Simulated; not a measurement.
# Ba4Ni8Ge8Zn, a composed functional: a self-consistent calculation at fixed positions

Program: an electronic-structure code (development build), plane waves with its own PAW datasets. The cell is a crystal's, with a point defect. It was generated, and needn't be a real material.

## Input

Lengths are in Å, energies in eV and positions fractional. Keys for the starting density, mixing and convergence are left out.

```yaml
crystal:
  lattice:
    - [2.137112, 6.506816, 5.772767]
    - [8.735527, -0.061562, -0.000908]
    - [2.16909, 2.137282, -5.748886]
  atoms:
    - { symbol: Ba, position: [0.030685, 0.037424, 0.983998], spin: 0.0 }
    - { symbol: Ba, position: [0.998293, 0.522807, 0.001744], spin: 0.0 }
    - { symbol: Ba, position: [0.517046, 0.265271, 0.499771], spin: 0.0 }
    - { symbol: Ba, position: [0.482995, 0.75386, 0.489306], spin: 0.0 }
    - { symbol: Ni, position: [0.354013, 0.434161, 0.901254], spin: 2.0 }
    - { symbol: Ni, position: [0.392355, 0.93251, 0.840098], spin: 2.0 }
    - { symbol: Ni, position: [0.869746, 0.189878, 0.379353], spin: 2.0 }
    - { symbol: Ni, position: [0.893348, 0.684425, 0.409034], spin: 2.0 }
    - { symbol: Ni, position: [0.097938, 0.29486, 0.666614], spin: 2.0 }
    - { symbol: Ni, position: [0.112323, 0.817069, 0.604417], spin: 2.0 }
    - { symbol: Ni, position: [0.63, 0.04463, 0.130896], spin: 2.0 }
    - { symbol: Ni, position: [0.628554, 0.539963, 0.148288], spin: 2.0 }
    - { symbol: Ge, position: [0.189298, 0.05384, 0.518493], spin: 0.0 }
    - { symbol: Ge, position: [0.178405, 0.578619, 0.554566], spin: 0.0 }
    - { symbol: Ge, position: [0.685841, 0.33928, 0.009617], spin: 0.0 }
    - { symbol: Ge, position: [0.669674, 0.845614, 0.97874], spin: 0.0 }
    - { symbol: Ge, position: [0.311716, 0.1863, 0.998359], spin: 0.0 }
    - { symbol: Ge, position: [0.346009, 0.646143, 0.017952], spin: 0.0 }
    - { symbol: Ge, position: [0.805897, 0.419713, 0.488609], spin: 0.0 }
    - { symbol: Ge, position: [0.840632, 0.904281, 0.538077], spin: 0.0 }
    - { symbol: Zn, position: [0.831632, 0.361649, 0.84092], spin: 0.0 }
kpoints:
  mp_grid: { grid: [3, 3, 3], shift: [0.0, 0.0, 0.0] }
magnetization:
  spin_polarized: true
scf:
  occupations: { method: fermi_dirac }
hamiltonian:
  pseudopotentials: { kind: paw }
  xc:
    exchange: { pbe: { weight: 1.0, kappa: 0.562, mu: 0.1341 } }
    correlation: { pbe: { weight: 1.0, beta: 0.0484 } }
basis:
  ecutwfc: 420
```

## Result

- Free energy: -107270.4507 eV per cell, -5108.1167 eV per atom (its zero depends on the PAW datasets)
- Energy extrapolated to zero smearing: -107270.2361 eV per cell
- Valence electrons: 308
- k-points at the start of the run: 14
- Spin: collinear, with every site's spin moment under 0.01 μB

Electrons near each atom are the smooth valence density's integral over a sphere (radii in Å: Ba 1.40, Ni 1.38, Ge 1.40, Zn 1.40). The spheres may overlap, only waves up to 11 Å⁻¹ are summed, and the values aren't ionic charges.

| Atom | Electrons |
|---|---|
| Ba 1 | 7.47 |
| Ba 2 | 7.45 |
| Ba 3 | 7.37 |
| Ba 4 | 7.37 |
| Ni 5 | 18.03 |
| Ni 6 | 17.81 |
| Ni 7 | 17.68 |
| Ni 8 | 17.59 |
| Ni 9 | 17.72 |
| Ni 10 | 17.92 |
| Ni 11 | 17.53 |
| Ni 12 | 17.99 |
| Ge 13 | 13.20 |
| Ge 14 | 13.28 |
| Ge 15 | 13.69 |
| Ge 16 | 12.99 |
| Ge 17 | 13.15 |
| Ge 18 | 13.09 |
| Ge 19 | 13.64 |
| Ge 20 | 13.08 |
| Zn 21 | 12.42 |

Long-wave Fourier components of the smooth valence density, as its integral over the cell times exp(-iG·r), in electrons:

| h k l | d, Å | Re | Im |
|---|---|---|---|
| 1 0 0 | 8.132 | 8.66 | 11.0 |
| 0 1 0 | 7.731 | -8.73 | -9.70 |
| 1 1 0 | 6.930 | 7.82 | -12.9 |
| 0 1 1 | 5.926 | -7.66 | -14.8 |
| 1 0 -1 | 5.755 | -135 | -15.4 |
| 0 0 1 | 5.731 | 2.97 | 18.8 |
| 1 -1 -1 | 5.047 | 8.43 | 26.3 |
| 1 -1 0 | 4.829 | -11.1 | -1.87 |
| 1 1 1 | 4.567 | 0.19 | -12.0 |
| 1 1 -1 | 4.280 | -15.7 | 7.11 |
| 2 1 0 | 4.258 | 11.6 | 3.28 |
| 0 2 1 | 4.083 | -25.5 | 0.28 |
| 1 2 0 | 4.083 | -50.7 | -5.09 |
| 2 0 -1 | 4.076 | -2.71 | -0.24 |

This state isn't known to be the ground state.
